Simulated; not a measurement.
# Sb4Nb2, r2SCAN: a self-consistent calculation at fixed positions

Program: an electronic-structure code (development build), plane waves with its own PAW datasets. The cell is strained, with displaced atoms. It was generated, and needn't be a real material.

## Input

Lengths are in Å, energies in eV and positions fractional. Keys for the starting density, mixing and convergence are left out.

```yaml
crystal:
  lattice:
    - [0.084851, 3.593209, 0.014781]
    - [5.091934, -1.677182, 0.052019]
    - [-0.993719, 1.745139, -7.175099]
  atoms:
    - { symbol: Sb, position: [0.461266, 0.741678, 0.871939] }
    - { symbol: Sb, position: [0.620185, 0.302743, 0.112162] }
    - { symbol: Sb, position: [0.843506, 0.23323, 0.547629] }
    - { symbol: Sb, position: [0.143582, 0.765398, 0.473431] }
    - { symbol: Nb, position: [0.147986, 0.117366, 0.81332] }
    - { symbol: Nb, position: [0.864855, 0.882688, 0.182594] }
kpoints:
  mp_grid: { grid: [5, 4, 3], shift: [0.0, 0.5, 0.5] }
magnetization:
  spin_polarized: false
scf:
  occupations: { method: fermi_dirac, width: 0.1092 }
  lower_state_search: "off"
hamiltonian:
  pseudopotentials: { kind: paw }
  xc: r2scan
basis:
  ecutwfc: 500
```

## Result

- Free energy: -35125.0004 eV per cell, -5854.1667 eV per atom (its zero depends on the PAW datasets)
- Energy extrapolated to zero smearing: -35124.9777 eV per cell
- Valence electrons: 86
- k-points at the start of the run: 30
- Spin: not polarised

Electrons near each atom are the smooth valence density's integral over a sphere (radii in Å: Sb 1.40, Nb 1.40). The spheres may overlap, only waves up to 11 Å⁻¹ are summed, and the values aren't ionic charges.

| Atom | Electrons |
|---|---|
| Sb 1 | 13.34 |
| Sb 2 | 13.28 |
| Sb 3 | 13.29 |
| Sb 4 | 13.25 |
| Nb 5 | 11.52 |
| Nb 6 | 11.30 |

Long-wave Fourier components of the smooth valence density, as its integral over the cell times exp(-iG·r), in electrons:

| h k l | d, Å | Re | Im |
|---|---|---|---|
| 0 0 1 | 7.170 | 2.64 | 2.83 |
| 0 1 0 | 5.069 | 12.9 | 0.62 |
| 0 1 -1 | 4.477 | -1.54 | -2.78 |
| 0 1 1 | 3.868 | 1.26 | 1.61 |
| 0 0 2 | 3.585 | 8.12 | -2.52 |
| 1 0 0 | 3.385 | 4.53 | 4.40 |
| 1 0 1 | 3.295 | -5.90 | 1.23 |
| 1 -1 1 | 3.282 | 2.19 | 0.61 |
| 1 -1 0 | 3.219 | -5.21 | -0.43 |
| 0 1 -2 | 3.166 | 13.1 | -2.55 |
| 1 0 -1 | 2.870 | -28.3 | 4.58 |
| 1 -1 2 | 2.794 | -29.3 | 1.00 |
| 0 1 2 | 2.735 | -22.2 | 1.40 |
| 1 0 2 | 2.714 | 22.8 | -2.36 |

This state isn't known to be the ground state.
